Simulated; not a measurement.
# F4Cr4O4H4, PBE +U: a self-consistent calculation at fixed positions

Program: an electronic-structure code (development build), plane waves with its own PAW datasets. The cell is a known structure type with other elements put in, at an estimated volume. It was generated, and needn't be a real material.

## Input

Lengths are in Å, energies in eV and positions fractional. Keys for the starting density, mixing and convergence are left out.

```yaml
crystal:
  lattice:
    - [5.2295082, 0.0, 0.0]
    - [0.0, 6.29000972, 0.0]
    - [-1.94778213, 0.0, 4.61105258]
  atoms:
    - { symbol: F, position: [0.3721, 0.38357, 0.7381] }
    - { symbol: F, position: [0.1279, 0.88357, 0.2619] }
    - { symbol: F, position: [0.6279, 0.61643, 0.2619] }
    - { symbol: F, position: [0.8721, 0.11643, 0.7381] }
    - { symbol: Cr, position: [0.25725, 0.1225, 0.99112], spin: 3.0 }
    - { symbol: Cr, position: [0.24275, 0.6225, 0.00888], spin: 3.0 }
    - { symbol: Cr, position: [0.74275, 0.8775, 0.00888], spin: 3.0 }
    - { symbol: Cr, position: [0.75725, 0.3775, 0.99112], spin: 3.0 }
    - { symbol: O, position: [0.1611, 0.36452, 0.1783] }
    - { symbol: O, position: [0.3389, 0.86452, 0.8217] }
    - { symbol: O, position: [0.8389, 0.63548, 0.8217] }
    - { symbol: O, position: [0.6611, 0.13548, 0.1783] }
    - { symbol: H, position: [0.208722, 0.370302, 0.383113] }
    - { symbol: H, position: [0.291278, 0.870302, 0.616887] }
    - { symbol: H, position: [0.791278, 0.629698, 0.616887] }
    - { symbol: H, position: [0.708722, 0.129698, 0.383113] }
kpoints:
  mp_grid: { grid: [4, 3, 4], shift: [0.0, 0.0, 0.0] }
magnetization:
  spin_polarized: true
scf:
  occupations: { method: fermi_dirac }
  lower_state_search: full
hamiltonian:
  pseudopotentials: { kind: paw }
  xc: pbe
  hubbard:
    projectors: all-electron-ortho-atomic
    sites: [{ species: Cr, l: d, u_eff: 5.08 }]
basis:
  ecutwfc: 420
```

## Result

- Free energy: -19073.3525 eV per cell, -1192.0845 eV per atom (its zero depends on the PAW datasets)
- Energy extrapolated to zero smearing: -19073.3525 eV per cell
- Valence electrons: 112
- k-points at the start of the run: 26 (the crystal's symmetry wasn't imposed)
- Spin: collinear
- Total spin moment of the cell: about 0.0 μB

Electrons near each atom are the smooth valence density's integral over a sphere (radii in Å: F 0.96, Cr 1.40, O 0.95, H 0.66). The spheres may overlap, only waves up to 11 Å⁻¹ are summed, and the values aren't ionic charges. The spin moments are the program's own, from other spheres that don't overlap.

| Atom | Electrons | Spin moment, μB |
|---|---|---|
| F 1 | 6.78 | -0.01 |
| F 2 | 6.78 | 0.01 |
| F 3 | 6.78 | 0.01 |
| F 4 | 6.78 | -0.01 |
| Cr 5 | 13.95 | -2.98 |
| Cr 6 | 13.95 | 2.98 |
| Cr 7 | 13.95 | 2.98 |
| Cr 8 | 13.95 | -2.98 |
| O 9 | 6.04 | 0.00 |
| O 10 | 6.04 | 0.00 |
| O 11 | 6.04 | 0.00 |
| O 12 | 6.04 | 0.00 |
| H 13 | 1.09 | 0.00 |
| H 14 | 1.09 | 0.00 |
| H 15 | 1.09 | 0.00 |
| H 16 | 1.09 | 0.00 |

Long-wave Fourier components of the smooth valence density, as its integral over the cell times exp(-iG·r), in electrons:

| h k l | d, Å | Re | Im |
|---|---|---|---|
| 0 0 1 | 4.611 | 51.2 | 0.00 |
| 1 1 0 | 3.825 | 3.64 | 0.00 |
| 1 -1 0 | 3.825 | 3.64 | 0.00 |
| 0 1 1 | 3.719 | 2.79 | 0.00 |
| 0 1 -1 | 3.719 | -2.79 | 0.00 |
| 1 1 -1 | 3.527 | -4.97 | 0.00 |
| 1 -1 -1 | 3.527 | -4.97 | 0.00 |
| 0 2 0 | 3.145 | 1.05 | 0.00 |
| 1 2 0 | 2.634 | -4.24 | 0.00 |
| 1 -2 0 | 2.634 | 4.24 | 0.00 |
| 0 2 1 | 2.598 | 0.06 | 0.00 |
| 0 2 -1 | 2.598 | 0.06 | 0.00 |
| 2 0 -1 | 2.588 | -1.73 | 0.00 |
| 1 1 1 | 2.578 | -4.66 | 0.00 |

This state isn't known to be the ground state.
